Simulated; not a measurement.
# F3RbCa, r2SCAN: a self-consistent calculation at fixed positions

Program: an electronic-structure code (development build), plane waves with its own PAW datasets. The cell is strained, with displaced atoms. It was generated, and needn't be a real material.

## Input

Lengths are in Å, energies in eV and positions fractional. Keys for the starting density, mixing and convergence are left out.

```yaml
crystal:
  lattice:
    - [4.627653, 0.037617, -0.127392]
    - [0.037617, 4.400012, -0.026818]
    - [-0.127392, -0.026818, 4.527844]
  atoms:
    - { symbol: F, position: [0.991043, 0.496694, 0.503889] }
    - { symbol: F, position: [0.507606, 0.994744, 0.47373] }
    - { symbol: F, position: [0.488898, 0.493291, 0.984761] }
    - { symbol: Rb, position: [0.995616, 0.011922, 0.006951] }
    - { symbol: Ca, position: [0.487605, 0.504517, 0.499819] }
kpoints:
  mp_grid: { grid: [4, 4, 4], shift: [0.0, 0.5, 0.5] }
magnetization:
  spin_polarized: false
scf:
  occupations: { method: gaussian, width: 0.0266 }
  lower_state_search: "off"
hamiltonian:
  pseudopotentials: { kind: paw }
  xc: r2scan
basis:
  ecutwfc: 500
```

## Result

- Free energy: -7538.7300 eV per cell, -1507.7460 eV per atom (its zero depends on the PAW datasets)
- Energy extrapolated to zero smearing: -7538.7300 eV per cell
- Valence electrons: 40
- k-points at the start of the run: 32
- Spin: not polarised

Electrons near each atom are the smooth valence density's integral over a sphere (radii in Å: F 0.96, Rb 1.40, Ca 1.40). The spheres may overlap, only waves up to 11 Å⁻¹ are summed, and the values aren't ionic charges.

| Atom | Electrons |
|---|---|
| F 1 | 6.73 |
| F 2 | 6.75 |
| F 3 | 6.74 |
| Rb 4 | 7.45 |
| Ca 5 | 8.62 |

Long-wave Fourier components of the smooth valence density, as the integral over the cell of the density times exp(-iG·r), in electrons:

| h k l | d, Å | Re | Im |
|---|---|---|---|
| 1 0 0 | 4.622 | -7.66 | -0.17 |
| 0 0 1 | 4.522 | -7.62 | -0.56 |
| 0 1 0 | 4.399 | -7.66 | -0.44 |
| 1 0 -1 | 3.326 | 4.77 | -0.77 |
| 1 1 0 | 3.213 | 4.67 | 0.37 |
| 0 1 -1 | 3.171 | 4.66 | 1.02 |
| 1 -1 0 | 3.161 | 4.56 | 1.50 |
| 1 0 1 | 3.146 | 4.60 | -0.06 |
| 0 1 1 | 3.136 | 4.68 | -2.62 |
| 1 1 -1 | 2.679 | 14.0 | -0.58 |
| 1 -1 -1 | 2.628 | 13.7 | -1.33 |
| 1 1 1 | 2.563 | 13.3 | 1.51 |
| 1 -1 1 | 2.555 | 13.5 | 0.76 |
| 2 0 0 | 2.311 | 20.9 | 1.56 |

This state isn't known to be the ground state.
